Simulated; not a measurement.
# As4S8Na4, PBE: a self-consistent calculation at fixed positions

Program: an electronic-structure code (development build), plane waves with its own PAW datasets. The cell is strained, with displaced atoms. It was generated, and needn't be a real material.

## Input

Lengths are in Å, energies in eV and positions fractional. Keys for the starting density, mixing and convergence are left out.

```yaml
crystal:
  lattice:
    - [5.91934, 0.011008, -0.000257]
    - [0.02121, 11.217807, -0.05555]
    - [-0.290289, -0.027951, 5.693134]
  atoms:
    - { symbol: As, position: [0.503841, 0.138007, 0.768691] }
    - { symbol: As, position: [0.538258, 0.658646, 0.719651] }
    - { symbol: As, position: [0.531579, 0.856201, 0.229692] }
    - { symbol: As, position: [0.486909, 0.361875, 0.276323] }
    - { symbol: S, position: [0.497879, 0.145567, 0.355372] }
    - { symbol: S, position: [0.491092, 0.65969, 0.132683] }
    - { symbol: S, position: [0.438856, 0.840417, 0.630819] }
    - { symbol: S, position: [0.509529, 0.341788, 0.815385] }
    - { symbol: Na, position: [0.015597, 0.117189, 0.245761] }
    - { symbol: Na, position: [0.980647, 0.60811, 0.221163] }
    - { symbol: Na, position: [0.992747, 0.858405, 0.738657] }
    - { symbol: Na, position: [0.016198, 0.387084, 0.773834] }
    - { symbol: S, position: [0.054303, 0.388422, 0.251664] }
    - { symbol: S, position: [0.929947, 0.873948, 0.217126] }
    - { symbol: S, position: [0.909923, 0.626038, 0.699126] }
    - { symbol: S, position: [0.120698, 0.120782, 0.79668] }
kpoints:
  mp_grid: { grid: [3, 2, 3], shift: [0.0, 0.5, 0.5] }
magnetization:
  spin_polarized: false
scf:
  occupations: { method: fermi_dirac }
  lower_state_search: "off"
hamiltonian:
  pseudopotentials: { kind: paw }
  xc: pbe
basis:
  ecutwfc: 420
```

## Result

- Free energy: -32594.7132 eV per cell, -2037.1696 eV per atom (its zero depends on the PAW datasets)
- Energy extrapolated to zero smearing: -32594.7026 eV per cell
- Valence electrons: 144
- k-points at the start of the run: 9
- Spin: not polarised

Electrons near each atom are the smooth valence density's integral over a sphere (radii in Å: As 1.40, S 1.32, Na 1.40). The spheres may overlap, only waves up to 11 Å⁻¹ are summed, and the values aren't ionic charges.

| Atom | Electrons |
|---|---|
| As 1 | 14.00 |
| As 2 | 14.16 |
| As 3 | 13.93 |
| As 4 | 13.57 |
| S 5 | 5.24 |
| S 6 | 5.33 |
| S 7 | 5.40 |
| S 8 | 5.24 |
| Na 9 | 8.27 |
| Na 10 | 8.34 |
| Na 11 | 8.30 |
| Na 12 | 8.27 |
| S 13 | 5.19 |
| S 14 | 5.25 |
| S 15 | 5.36 |
| S 16 | 5.29 |

Long-wave Fourier components of the smooth valence density, as the integral over the cell of the density times exp(-iG·r), in electrons:

| h k l | d, Å | Re | Im |
|---|---|---|---|
| 0 1 0 | 11.217 | -0.19 | 2.96 |
| 1 0 0 | 5.912 | -21.7 | 2.49 |
| 0 0 1 | 5.693 | 0.64 | 0.26 |
| 0 2 0 | 5.609 | -16.8 | 0.34 |
| 1 1 0 | 5.237 | -14.8 | -1.68 |
| 1 -1 0 | 5.223 | 8.51 | -2.68 |
| 0 1 -1 | 5.097 | 0.28 | -1.86 |
| 0 1 1 | 5.057 | -1.84 | -0.84 |
| 1 0 -1 | 4.209 | 4.06 | 1.36 |
| 1 2 0 | 4.075 | 21.2 | -0.56 |
| 1 -2 0 | 4.062 | 17.2 | -2.19 |
| 0 2 -1 | 4.015 | -17.9 | 4.90 |
| 1 0 1 | 4.000 | 4.85 | -1.64 |
| 0 2 1 | 3.976 | 20.3 | -6.52 |

This state isn't known to be the ground state.
